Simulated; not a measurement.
# Mg2Fe2O8, PBE: a self-consistent calculation at fixed positions

Program: an electronic-structure code (development build), plane waves with its own PAW datasets. The cell is a known structure type with other elements put in, at an estimated volume. It was generated, and needn't be a real material.

## Input

Lengths are in Å, energies in eV and positions fractional. Keys for the starting density, mixing and convergence are left out.

```yaml
crystal:
  lattice:
    - [4.613788, 0.0, 0.0]
    - [0.0, 5.585092, 0.0]
    - [-0.078744, 0.0, 4.851062]
  atoms:
    - { symbol: Mg, position: [0.5, 0.675, 0.25] }
    - { symbol: Mg, position: [0.5, 0.325, 0.75] }
    - { symbol: Fe, position: [0.0, 0.1818, 0.25] }
    - { symbol: Fe, position: [0.0, 0.8182, 0.75] }
    - { symbol: O, position: [0.22, 0.106, 0.935] }
    - { symbol: O, position: [0.78, 0.106, 0.565] }
    - { symbol: O, position: [0.78, 0.894, 0.065] }
    - { symbol: O, position: [0.22, 0.894, 0.435] }
    - { symbol: O, position: [0.255, 0.377, 0.401] }
    - { symbol: O, position: [0.745, 0.377, 0.099] }
    - { symbol: O, position: [0.745, 0.623, 0.599] }
    - { symbol: O, position: [0.255, 0.623, 0.901] }
kpoints:
  mp_grid: { grid: [4, 3, 4], shift: [0.0, 0.0, 0.5] }
magnetization:
  spin_polarized: false
scf:
  occupations: { method: gaussian, width: 0.2505 }
  lower_state_search: "off"
hamiltonian:
  pseudopotentials: { kind: paw }
  xc: pbe
basis:
  ecutwfc: 420
```

## Result

- Free energy: -17343.6295 eV per cell, -1445.3025 eV per atom (its zero depends on the PAW datasets)
- Energy extrapolated to zero smearing: -17343.4462 eV per cell
- Valence electrons: 100
- k-points at the start of the run: 16
- Spin: not polarised

Electrons near each atom are the smooth valence density's integral over a sphere (radii in Å: Mg 1.40, Fe 1.40, O 0.95). The spheres may overlap, only waves up to 11 Å⁻¹ are summed, and the values aren't ionic charges.

| Atom | Electrons |
|---|---|
| Mg 1 | 9.72 |
| Mg 2 | 9.72 |
| Fe 3 | 17.08 |
| Fe 4 | 17.08 |
| O 5 | 5.55 |
| O 6 | 5.55 |
| O 7 | 5.55 |
| O 8 | 5.55 |
| O 9 | 5.60 |
| O 10 | 5.60 |
| O 11 | 5.60 |
| O 12 | 5.60 |

Long-wave Fourier components of the smooth valence density, as its integral over the cell times exp(-iG·r), in electrons:

| h k l | d, Å | Re | Im |
|---|---|---|---|
| 0 1 0 | 5.585 | 5.37 | 0.00 |
| 1 0 0 | 4.613 | 13.6 | 0.00 |
| 0 1 1 | 3.662 | -11.9 | 0.00 |
| 0 1 -1 | 3.662 | 11.9 | 0.00 |
| 1 1 0 | 3.557 | 20.2 | 0.00 |
| 1 -1 0 | 3.557 | 20.2 | 0.00 |
| 1 1 -1 | 2.886 | 31.4 | 0.00 |
| 1 -1 -1 | 2.886 | -31.4 | 0.00 |
| 1 1 1 | 2.851 | -30.9 | 0.00 |
| 1 -1 1 | 2.851 | 30.9 | 0.00 |
| 0 2 0 | 2.792 | -17.8 | 0.00 |
| 0 0 2 | 2.425 | -17.4 | 0.00 |
| 0 2 1 | 2.420 | -10.7 | 0.00 |
| 0 2 -1 | 2.420 | 10.7 | 0.00 |

This state isn't known to be the ground state.
